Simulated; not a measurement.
# Hf5O10Sn8P8, r2SCAN: a self-consistent calculation at fixed positions

Program: an electronic-structure code (development build), plane waves with its own PAW datasets. The cell is a stack of two films. It was generated, and needn't be a real material.

## Input

Lengths are in Å, energies in eV and positions fractional. Keys for the starting density, mixing and convergence are left out.

```yaml
crystal:
  lattice:
    - [3.720933, 0.007605, -0.012644]
    - [-1.847733, 6.185663, 0.029316]
    - [-0.077994, 0.084716, 23.375873]
  atoms:
    - { symbol: Hf, position: [0.725092, 0.967691, 0.057196] }
    - { symbol: Hf, position: [0.443756, 0.418688, 0.123807] }
    - { symbol: Hf, position: [0.174354, 0.869236, 0.188224] }
    - { symbol: Hf, position: [0.912051, 0.332422, 0.254438] }
    - { symbol: Hf, position: [0.634232, 0.779122, 0.319476] }
    - { symbol: O, position: [0.174154, 0.870264, 0.006304] }
    - { symbol: O, position: [0.894265, 0.3282, 0.073449] }
    - { symbol: O, position: [0.624075, 0.781256, 0.137883] }
    - { symbol: O, position: [0.349191, 0.23999, 0.204687] }
    - { symbol: O, position: [0.082849, 0.689024, 0.27125] }
    - { symbol: O, position: [0.539437, 0.602634, 0.040618] }
    - { symbol: O, position: [0.267066, 0.05691, 0.107594] }
    - { symbol: O, position: [0.999231, 0.50933, 0.171852] }
    - { symbol: O, position: [0.719954, 0.964722, 0.237147] }
    - { symbol: O, position: [0.450407, 0.422653, 0.303091] }
    - { symbol: Sn, position: [0.355119, 0.480403, 0.378854] }
    - { symbol: Sn, position: [0.61579, 0.999524, 0.458334] }
    - { symbol: Sn, position: [0.885634, 0.533678, 0.535109] }
    - { symbol: Sn, position: [0.141074, 0.053529, 0.614928] }
    - { symbol: Sn, position: [0.405296, 0.577906, 0.693367] }
    - { symbol: Sn, position: [0.674233, 0.103666, 0.771086] }
    - { symbol: Sn, position: [0.923287, 0.630349, 0.85073] }
    - { symbol: Sn, position: [0.198288, 0.15688, 0.929405] }
    - { symbol: P, position: [0.007381, 0.770033, 0.400233] }
    - { symbol: P, position: [0.268233, 0.292959, 0.479356] }
    - { symbol: P, position: [0.522326, 0.81995, 0.55819] }
    - { symbol: P, position: [0.793681, 0.345313, 0.637574] }
    - { symbol: P, position: [0.057221, 0.870641, 0.714659] }
    - { symbol: P, position: [0.31673, 0.396091, 0.792929] }
    - { symbol: P, position: [0.585634, 0.917631, 0.870896] }
    - { symbol: P, position: [0.835901, 0.449837, 0.951557] }
kpoints:
  mp_grid: { grid: [5, 3, 1], shift: [0.0, 0.5, 0.5] }
magnetization:
  spin_polarized: false
scf:
  occupations: { method: fermi_dirac }
  lower_state_search: "off"
hamiltonian:
  pseudopotentials: { kind: paw }
  xc: r2scan
basis:
  ecutwfc: 500
```

## Result

- Free energy: -138746.8532 eV per cell, -4475.7049 eV per atom (its zero depends on the PAW datasets)
- Energy extrapolated to zero smearing: -138746.7043 eV per cell
- Valence electrons: 342
- k-points at the start of the run: 8
- Spin: not polarised

Electrons near each atom are the smooth valence density's integral over a sphere (radii in Å: Hf 1.40, O 0.95, Sn 1.40, P 1.39). The spheres may overlap, only waves up to 11 Å⁻¹ are summed, and the values aren't ionic charges.

| Atom | Electrons |
|---|---|
| Hf 1 | 23.74 |
| Hf 2 | 23.86 |
| Hf 3 | 23.83 |
| Hf 4 | 23.80 |
| Hf 5 | 24.30 |
| O 6 | 5.53 |
| O 7 | 5.66 |
| O 8 | 5.77 |
| O 9 | 5.78 |
| O 10 | 5.79 |
| O 11 | 5.51 |
| O 12 | 5.78 |
| O 13 | 5.78 |
| O 14 | 5.75 |
| O 15 | 5.88 |
| Sn 16 | 12.93 |
| Sn 17 | 12.30 |
| Sn 18 | 12.28 |
| Sn 19 | 12.29 |
| Sn 20 | 12.30 |
| Sn 21 | 12.29 |
| Sn 22 | 12.29 |
| Sn 23 | 12.14 |
| P 24 | 4.86 |
| P 25 | 4.56 |
| P 26 | 4.61 |
| P 27 | 4.58 |
| P 28 | 4.60 |
| P 29 | 4.59 |
| P 30 | 4.56 |
| P 31 | 4.18 |

Long-wave Fourier components of the smooth valence density, as its integral over the cell times exp(-iG·r), in electrons:

| h k l | d, Å | Re | Im |
|---|---|---|---|
| 0 0 1 | 23.375 | 30.6 | -81.9 |
| 0 0 2 | 11.688 | -37.6 | -37.5 |
| 0 0 3 | 7.792 | -11.3 | -0.81 |
| 0 1 0 | 6.189 | 2.27 | 13.6 |
| 0 1 1 | 5.994 | 28.9 | -0.64 |
| 0 1 -1 | 5.972 | 4.56 | -18.0 |
| 0 0 4 | 5.844 | -3.73 | -19.4 |
| 0 1 2 | 5.486 | 7.90 | -15.9 |
| 0 1 -2 | 5.453 | 31.9 | 5.34 |
| 0 1 3 | 4.864 | 7.71 | 6.81 |
| 0 1 -3 | 4.829 | -3.23 | 19.3 |
| 0 0 5 | 4.675 | -21.8 | -10.6 |
| 0 1 4 | 4.265 | 32.1 | -4.41 |
| 0 1 -4 | 4.234 | 4.02 | -18.1 |

This state isn't known to be the ground state.
